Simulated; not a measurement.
# O8Mg2Na4Si2, r2SCAN: a self-consistent calculation at fixed positions

Program: an electronic-structure code (development build), plane waves with its own PAW datasets. The cell matches entry 2106243 of the Crystallography Open Database, at 0.978 times its volume per atom.

## Input

Lengths are in Å, energies in eV and positions fractional. Keys for the starting density, mixing and convergence are left out.

```yaml
crystal:
  lattice:
    - [6.962397, 0.0, 0.0]
    - [0.0, 5.442877, 0.0]
    - [0.002729, 0.0, 5.220557]
  atoms:
    - { symbol: O, position: [0.71678, 0.60026, 0.43548] }
    - { symbol: O, position: [0.21678, 0.39974, 0.93548] }
    - { symbol: O, position: [0.27791, 0.71452, 0.31204] }
    - { symbol: O, position: [0.77791, 0.28548, 0.81204] }
    - { symbol: Mg, position: [0.0, 0.18612, 0.0] }
    - { symbol: Mg, position: [0.5, 0.81388, 0.5] }
    - { symbol: O, position: [0.93827, 0.21182, 0.36245] }
    - { symbol: O, position: [0.43827, 0.78818, 0.86245] }
    - { symbol: O, position: [0.55832, 0.15553, 0.42645] }
    - { symbol: O, position: [0.05832, 0.84447, 0.92645] }
    - { symbol: Na, position: [0.49469, 0.18565, 0.98922] }
    - { symbol: Na, position: [0.99469, 0.81435, 0.48922] }
    - { symbol: Na, position: [0.7499, 0.6718, 0.98468] }
    - { symbol: Na, position: [0.2499, 0.3282, 0.48468] }
    - { symbol: Si, position: [0.24768, 0.68748, 0.00561] }
    - { symbol: Si, position: [0.74768, 0.31252, 0.50561] }
kpoints:
  mp_grid: { grid: [3, 4, 4], shift: [0.0, 0.5, 0.5] }
magnetization:
  spin_polarized: false
scf:
  occupations: { method: fermi_dirac, width: 0.0323 }
  lower_state_search: "off"
hamiltonian:
  pseudopotentials: { kind: paw }
  xc: r2scan
basis:
  ecutwfc: 500
```

## Result

- Free energy: -15655.9030 eV per cell, -978.4939 eV per atom (its zero depends on the PAW datasets)
- Energy extrapolated to zero smearing: -15655.9030 eV per cell
- Valence electrons: 112
- k-points at the start of the run: 12
- Spin: not polarised

Electrons near each atom are the smooth valence density's integral over a sphere (radii in Å: O 0.95, Mg 1.40, Na 1.40, Si 1.40). The spheres may overlap, only waves up to 11 Å⁻¹ are summed, and the values aren't ionic charges.

| Atom | Electrons |
|---|---|
| O 1 | 5.90 |
| O 2 | 5.90 |
| O 3 | 5.92 |
| O 4 | 5.92 |
| Mg 5 | 10.04 |
| Mg 6 | 10.04 |
| O 7 | 5.90 |
| O 8 | 5.90 |
| O 9 | 5.89 |
| O 10 | 5.89 |
| Na 11 | 8.49 |
| Na 12 | 8.49 |
| Na 13 | 8.40 |
| Na 14 | 8.40 |
| Si 15 | 7.46 |
| Si 16 | 7.46 |

Long-wave Fourier components of the smooth valence density, as its integral over the cell times exp(-iG·r), in electrons:

| h k l | d, Å | Re | Im |
|---|---|---|---|
| 0 1 0 | 5.443 | 0.92 | 0.00 |
| 1 1 0 | 4.288 | 1.16 | -5.54 |
| 1 -1 0 | 4.288 | -1.16 | 5.54 |
| 1 0 1 | 4.178 | 4.07 | -2.50 |
| 1 0 -1 | 4.176 | 8.83 | 0.52 |
| 0 1 1 | 3.768 | 0.06 | -7.31 |
| 0 1 -1 | 3.768 | -0.06 | -7.31 |
| 2 0 0 | 3.481 | 8.56 | 0.57 |
| 1 1 1 | 3.314 | 3.01 | -2.61 |
| 1 -1 1 | 3.314 | 3.01 | -2.61 |
| 1 1 -1 | 3.313 | 0.65 | -1.11 |
| 1 -1 -1 | 3.313 | 0.65 | -1.11 |
| 2 1 0 | 2.933 | 31.7 | 0.78 |
| 2 -1 0 | 2.933 | 31.7 | 0.78 |

This state isn't known to be the ground state.
